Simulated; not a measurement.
# Cu4EuYb, PBE: a self-consistent calculation at fixed positions

Program: an electronic-structure code (development build), plane waves with its own PAW datasets. The cell is a crystal's, with a point defect. It was generated, and needn't be a real material.

## Input

Lengths are in Å, energies in eV and positions fractional. Keys for the starting density, mixing and convergence are left out.

```yaml
crystal:
  lattice:
    - [-2.303404, 3.674349, 3.935691]
    - [4.574915, -0.013092, -0.0063]
    - [2.282355, 3.652424, -3.927441]
  atoms:
    - { symbol: Cu, position: [0.18363, 0.130943, 0.879514] }
    - { symbol: Cu, position: [0.612916, 0.196211, 0.249201] }
    - { symbol: Cu, position: [0.758809, 0.837962, 0.114956] }
    - { symbol: Cu, position: [0.391875, 0.856982, 0.696284] }
    - { symbol: Eu, position: [0.794741, 0.527995, 0.76246] }
    - { symbol: Yb, position: [0.210841, 0.484522, 0.268874] }
kpoints:
  mp_grid: { grid: [4, 5, 4], shift: [0.5, 0.0, 0.0] }
magnetization:
  spin_polarized: false
scf:
  occupations: { method: fermi_dirac }
  lower_state_search: "off"
hamiltonian:
  pseudopotentials: { kind: paw }
  xc: pbe
basis:
  ecutwfc: 420
```

## Result

- Free energy: -49055.9742 eV per cell, -8175.9957 eV per atom (its zero depends on the PAW datasets)
- Energy extrapolated to zero smearing: -49055.4610 eV per cell
- Valence electrons: 117
- k-points at the start of the run: 40
- Spin: not polarised

Electrons near each atom are the smooth valence density's integral over a sphere (radii in Å: Cu 1.40, Eu 1.40, Yb 1.40). The spheres may overlap, only waves up to 11 Å⁻¹ are summed, and the values aren't ionic charges.

| Atom | Electrons |
|---|---|
| Cu 1 | 18.31 |
| Cu 2 | 18.40 |
| Cu 3 | 18.41 |
| Cu 4 | 18.27 |
| Eu 5 | 14.73 |
| Yb 6 | 21.94 |

Long-wave Fourier components of the smooth valence density, as its integral over the cell times exp(-iG·r), in electrons:

| h k l | d, Å | Re | Im |
|---|---|---|---|
| 1 0 0 | 5.364 | -9.81 | -5.09 |
| 0 0 1 | 5.352 | 18.6 | -7.48 |
| 1 -1 -1 | 3.958 | -0.31 | -4.13 |
| 0 1 0 | 3.949 | 4.61 | -0.46 |
| 1 0 -1 | 3.928 | -2.30 | 4.83 |
| 1 -1 0 | 3.890 | -4.29 | 4.76 |
| 0 1 1 | 3.870 | -1.45 | 10.9 |
| 1 0 1 | 3.663 | 20.7 | 10.6 |
| 2 -1 -1 | 2.769 | -27.5 | -0.47 |
| 0 1 -1 | 2.759 | 22.3 | -13.9 |
| 1 -1 -2 | 2.759 | 17.5 | -10.1 |
| 1 1 0 | 2.756 | -20.9 | 0.88 |
| 2 -1 0 | 2.697 | 43.5 | 4.90 |
| 1 -1 1 | 2.691 | 44.5 | -0.29 |

This state isn't known to be the ground state.
